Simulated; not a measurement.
# Ge2La2Cu2, a composed functional: a self-consistent calculation at fixed positions

Program: an electronic-structure code (development build), plane waves with its own PAW datasets. The cell is a known structure type with other elements put in, at an estimated volume. It was generated, and needn't be a real material.

## Input

Lengths are in Å, energies in eV and positions fractional. Keys for the starting density, mixing and convergence are left out.

```yaml
crystal:
  lattice:
    - [2.170276, 3.759027, 0.0]
    - [-2.170276, 3.759027, 0.0]
    - [0.0, 0.0, 7.980219]
  atoms:
    - { symbol: Ge, position: [0.3333, 0.3334, 0.25] }
    - { symbol: Ge, position: [0.6666, 0.6667, 0.75] }
    - { symbol: La, position: [0.0, 0.0, 0.0] }
    - { symbol: La, position: [0.0, 0.0, 0.5] }
    - { symbol: Cu, position: [0.3333, 0.3334, 0.75] }
    - { symbol: Cu, position: [0.6666, 0.6667, 0.25] }
kpoints:
  mp_grid: { grid: [3, 3, 2], shift: [0, 0, 0] }
magnetization:
  spin_polarized: false
scf:
  occupations: { method: gaussian, width: 0.075 }
hamiltonian:
  pseudopotentials: { kind: paw }
  xc:
    exchange: pbe
    correlation: pbe
    exx: { coeff: 0.131, omega: 0.162 }
basis:
  ecutwfc: 420
```

## Result

The hybrid ran on the mesh above. Its free energy and density were then corrected to a 5×5×3 mesh, by adding the change that a PBE run showed between the two meshes.

- Free energy: -34349.1803 eV per cell, -5724.8634 eV per atom (its zero depends on the PAW datasets)
- Valence electrons: 88
- k-points at the start of the run: 8
- Spin: not polarised

Electrons near each atom are the smooth valence density's integral over a sphere (radii in Å: Ge 1.40, La 1.40, Cu 1.40). The spheres may overlap, only waves up to 11 Å⁻¹ are summed, and the values aren't ionic charges.

| Atom | Electrons |
|---|---|
| Ge 1 | 13.16 |
| Ge 2 | 13.16 |
| La 3 | 8.21 |
| La 4 | 8.21 |
| Cu 5 | 18.66 |
| Cu 6 | 18.66 |

Long-wave Fourier components of the smooth valence density, as its integral over the cell times exp(-iG·r), in electrons:

| h k l | d, Å | Re | Im |
|---|---|---|---|
| 0 0 2 | 3.990 | -43.0 | 0.00 |
| 0 1 0 | 3.759 | -15.9 | 0.01 |
| 1 0 0 | 3.759 | -15.9 | -0.01 |
| 1 1 0 | 3.759 | -15.8 | 0.00 |
| 0 1 1 | 3.401 | 8.55 | 0.00 |
| 0 1 -1 | 3.401 | -8.55 | 0.00 |
| 1 0 1 | 3.401 | 8.55 | 0.00 |
| 1 0 -1 | 3.401 | -8.55 | 0.00 |
| 1 1 1 | 3.401 | -8.56 | 0.00 |
| 1 1 -1 | 3.401 | 8.56 | 0.00 |
| 0 1 2 | 2.736 | 29.8 | -0.01 |
| 0 1 -2 | 2.736 | 29.8 | -0.01 |
| 1 0 2 | 2.736 | 29.8 | 0.01 |
| 1 0 -2 | 2.736 | 29.8 | 0.01 |

This state isn't known to be the ground state.
